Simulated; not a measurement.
# Mn2Ga2La, PBE: a self-consistent calculation at fixed positions

Program: an electronic-structure code (development build), plane waves with its own PAW datasets. The cell is a known structure type with other elements put in, then strained and with its atoms displaced. It was generated, and needn't be a real material.

## Input

Lengths are in Å, energies in eV and positions fractional. Keys for the starting density, mixing and convergence are left out.

```yaml
crystal:
  lattice:
    - [0.021428, 4.083771, 0.066917]
    - [4.175065, 0.021428, -0.003909]
    - [2.103287, 1.966302, -5.342238]
  atoms:
    - { symbol: Mn, position: [0.687492, 0.294684, 0.513396] }
    - { symbol: Mn, position: [0.229252, 0.697103, 0.544758] }
    - { symbol: Ga, position: [0.368096, 0.323436, 0.250293] }
    - { symbol: Ga, position: [0.628479, 0.647711, 0.710049] }
    - { symbol: La, position: [0.979377, 0.021063, 0.991674] }
kpoints:
  mp_grid: { grid: [5, 5, 4], shift: [0.5, 0.5, 0.5] }
magnetization:
  spin_polarized: false
scf:
  occupations: { method: fermi_dirac }
  lower_state_search: "off"
hamiltonian:
  pseudopotentials: { kind: paw }
  xc: pbe
basis:
  ecutwfc: 420
```

## Result

- Free energy: -21612.8746 eV per cell, -4322.5749 eV per atom (its zero depends on the PAW datasets)
- Energy extrapolated to zero smearing: -21612.7521 eV per cell
- Valence electrons: 67
- k-points at the start of the run: 50
- Spin: not polarised

Electrons near each atom are the smooth valence density's integral over a sphere (radii in Å: Mn 1.40, Ga 1.40, La 1.40). The spheres may overlap, only waves up to 11 Å⁻¹ are summed, and the values aren't ionic charges.

| Atom | Electrons |
|---|---|
| Mn 1 | 14.75 |
| Mn 2 | 14.80 |
| Ga 3 | 12.24 |
| Ga 4 | 12.80 |
| La 5 | 8.22 |

Long-wave Fourier components of the smooth valence density, as its integral over the cell times exp(-iG·r), in electrons:

| h k l | d, Å | Re | Im |
|---|---|---|---|
| 0 0 1 | 5.372 | -21.1 | 4.88 |
| 0 1 1 | 3.894 | -5.03 | -4.70 |
| 0 1 0 | 3.889 | -12.3 | -1.95 |
| 1 0 0 | 3.858 | -11.4 | -0.22 |
| 1 0 1 | 3.775 | -1.95 | -0.31 |
| 1 1 1 | 2.934 | 0.79 | 2.05 |
| 1 -1 0 | 2.904 | 3.13 | -4.77 |
| 1 0 -1 | 2.736 | 17.8 | -1.06 |
| 0 1 2 | 2.721 | 12.9 | 4.78 |
| 0 1 -1 | 2.715 | 26.4 | 0.47 |
| 0 0 2 | 2.686 | 4.73 | -10.5 |
| 1 0 2 | 2.650 | 10.7 | 5.04 |
| 1 1 0 | 2.599 | 16.4 | 4.82 |
| 1 -1 -1 | 2.581 | 20.2 | 7.56 |

This state isn't known to be the ground state.
